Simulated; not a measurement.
# Rb2TiKF6, a composed functional +U: a self-consistent calculation at fixed positions

Program: an electronic-structure code (development build), plane waves with its own PAW datasets. The cell is a known structure type with other elements put in, then strained and with its atoms displaced. It was generated, and needn't be a real material.

## Input

Lengths are in Å, energies in eV and positions fractional. Keys for the starting density, mixing and convergence are left out.

```yaml
crystal:
  lattice:
    - [-0.181392, 4.718985, 4.766625]
    - [4.412966, 0.019048, 4.566185]
    - [4.424799, 4.530379, 0.007215]
  atoms:
    - { symbol: Rb, position: [0.254178, 0.256453, 0.245432] }
    - { symbol: Rb, position: [0.750814, 0.750561, 0.748057] }
    - { symbol: Ti, position: [0.011283, 0.992341, 0.991775] }
    - { symbol: K, position: [0.506923, 0.497183, 0.503415] }
    - { symbol: F, position: [0.784552, 0.212885, 0.21797] }
    - { symbol: F, position: [0.212244, 0.792718, 0.222822] }
    - { symbol: F, position: [0.21702, 0.789625, 0.774478] }
    - { symbol: F, position: [0.781879, 0.209648, 0.788077] }
    - { symbol: F, position: [0.209446, 0.212721, 0.790148] }
    - { symbol: F, position: [0.783527, 0.783154, 0.216382] }
kpoints:
  mp_grid: { grid: [3, 4, 4], shift: [0.5, 0.5, 0.0] }
magnetization:
  spin_polarized: false
scf:
  occupations: { method: fermi_dirac, width: 0.013 }
  lower_state_search: "off"
hamiltonian:
  pseudopotentials: { kind: paw }
  xc: { exchange: r2scan, correlation: pbesol }
  hubbard:
    projectors: all-electron-ortho-atomic
    sites: [{ species: Ti, l: d, u: 7.0, j: 0.56 }]
basis:
  ecutwfc: 500
```

## Result

- Free energy: -15501.2819 eV per cell, -1550.1282 eV per atom (its zero depends on the PAW datasets)
- Energy extrapolated to zero smearing: -15501.2747 eV per cell
- Valence electrons: 81
- k-points at the start of the run: 24
- Spin: not polarised

Electrons near each atom are the smooth valence density's integral over a sphere (radii in Å: Rb 1.40, Ti 1.40, K 1.40, F 0.96). The spheres may overlap, only waves up to 11 Å⁻¹ are summed, and the values aren't ionic charges.

| Atom | Electrons |
|---|---|
| Rb 1 | 7.44 |
| Rb 2 | 7.44 |
| Ti 3 | 11.42 |
| K 4 | 7.87 |
| F 5 | 6.77 |
| F 6 | 6.77 |
| F 7 | 6.80 |
| F 8 | 6.77 |
| F 9 | 6.78 |
| F 10 | 6.76 |

Eigenvalues of the Hubbard occupation matrices (for one spin):

- Ti 3 3d: 0.07 0.07 0.14 0.17 0.55

Long-wave Fourier components of the smooth valence density, as the integral over the cell of the density times exp(-iG·r), in electrons:

| h k l | d, Å | Re | Im |
|---|---|---|---|
| 1 0 0 | 5.524 | 11.1 | -0.20 |
| 1 1 1 | 5.239 | 10.5 | 0.61 |
| 0 0 1 | 5.233 | 10.6 | 0.49 |
| 0 1 0 | 5.217 | 11.7 | 0.30 |
| 1 1 0 | 4.656 | 17.8 | -0.34 |
| 1 0 1 | 4.609 | 17.6 | -0.21 |
| 0 1 1 | 4.504 | 17.6 | 0.05 |
| 2 1 1 | 3.350 | 12.9 | -1.40 |
| 1 0 -1 | 3.306 | 12.9 | -0.91 |
| 1 -1 0 | 3.281 | 13.1 | -1.37 |
| 0 1 -1 | 3.207 | 12.6 | -1.19 |
| 1 2 1 | 3.173 | 12.3 | -0.61 |
| 1 1 2 | 3.166 | 11.8 | 0.44 |
| 2 1 0 | 2.874 | -0.69 | -0.71 |

This state isn't known to be the ground state.
